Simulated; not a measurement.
# Pd3Lu, a composed functional: a self-consistent calculation at fixed positions

Program: an electronic-structure code (development build), plane waves with its own PAW datasets. The cell is a known structure type with other elements put in, at an estimated volume. It was generated, and needn't be a real material.

## Input

Lengths are in Å, energies in eV and positions fractional. Keys for the starting density, mixing and convergence are left out.

```yaml
crystal:
  lattice:
    - [3.952666, 0.0, 0.0]
    - [0.0, 3.952666, 0.0]
    - [0.0, 0.0, 3.952666]
  atoms:
    - { symbol: Pd, position: [0.0, 0.5, 0.5] }
    - { symbol: Pd, position: [0.5, 0.0, 0.5] }
    - { symbol: Pd, position: [0.5, 0.5, 0.0] }
    - { symbol: Lu, position: [0.0, 0.0, 0.0] }
kpoints:
  mp_grid: { grid: [5, 5, 5], shift: [0.5, 0.5, 0.5] }
magnetization:
  spin_polarized: false
scf:
  occupations: { method: fermi_dirac }
  lower_state_search: "off"
hamiltonian:
  pseudopotentials: { kind: paw }
  xc: { exchange: { slater: 0.66, rpw86: 0.34 }, correlation: pbe }
basis:
  ecutwfc: 420
```

## Result

- Free energy: -35155.3768 eV per cell, -8788.8442 eV per atom (its zero depends on the PAW datasets)
- Energy extrapolated to zero smearing: -35155.3283 eV per cell
- Valence electrons: 79
- k-points at the start of the run: 10
- Spin: not polarised

Electrons near each atom are the smooth valence density's integral over a sphere (radii in Å: Pd 1.40, Lu 1.40). The spheres may overlap, only waves up to 11 Å⁻¹ are summed, and the values aren't ionic charges.

| Atom | Electrons |
|---|---|
| Pd 1 | 17.49 |
| Pd 2 | 17.49 |
| Pd 3 | 17.49 |
| Lu 4 | 23.24 |

Long-wave Fourier components of the smooth valence density, as its integral over the cell times exp(-iG·r), in electrons:

| h k l | d, Å | Re | Im |
|---|---|---|---|
| 0 0 1 | 3.953 | 5.84 | 0.00 |
| 0 1 0 | 3.953 | 5.84 | 0.00 |
| 1 0 0 | 3.953 | 5.84 | 0.00 |
| 0 1 1 | 2.795 | 5.52 | 0.00 |
| 0 1 -1 | 2.795 | 5.52 | 0.00 |
| 1 0 1 | 2.795 | 5.52 | 0.00 |
| 1 0 -1 | 2.795 | 5.52 | 0.00 |
| 1 1 0 | 2.795 | 5.52 | 0.00 |
| 1 -1 0 | 2.795 | 5.52 | 0.00 |
| 1 1 1 | 2.282 | 40.6 | 0.00 |
| 1 1 -1 | 2.282 | 40.6 | 0.00 |
| 1 -1 1 | 2.282 | 40.6 | 0.00 |
| 1 -1 -1 | 2.282 | 40.6 | 0.00 |
| 0 0 2 | 1.976 | 34.0 | 0.00 |

This state isn't known to be the ground state.
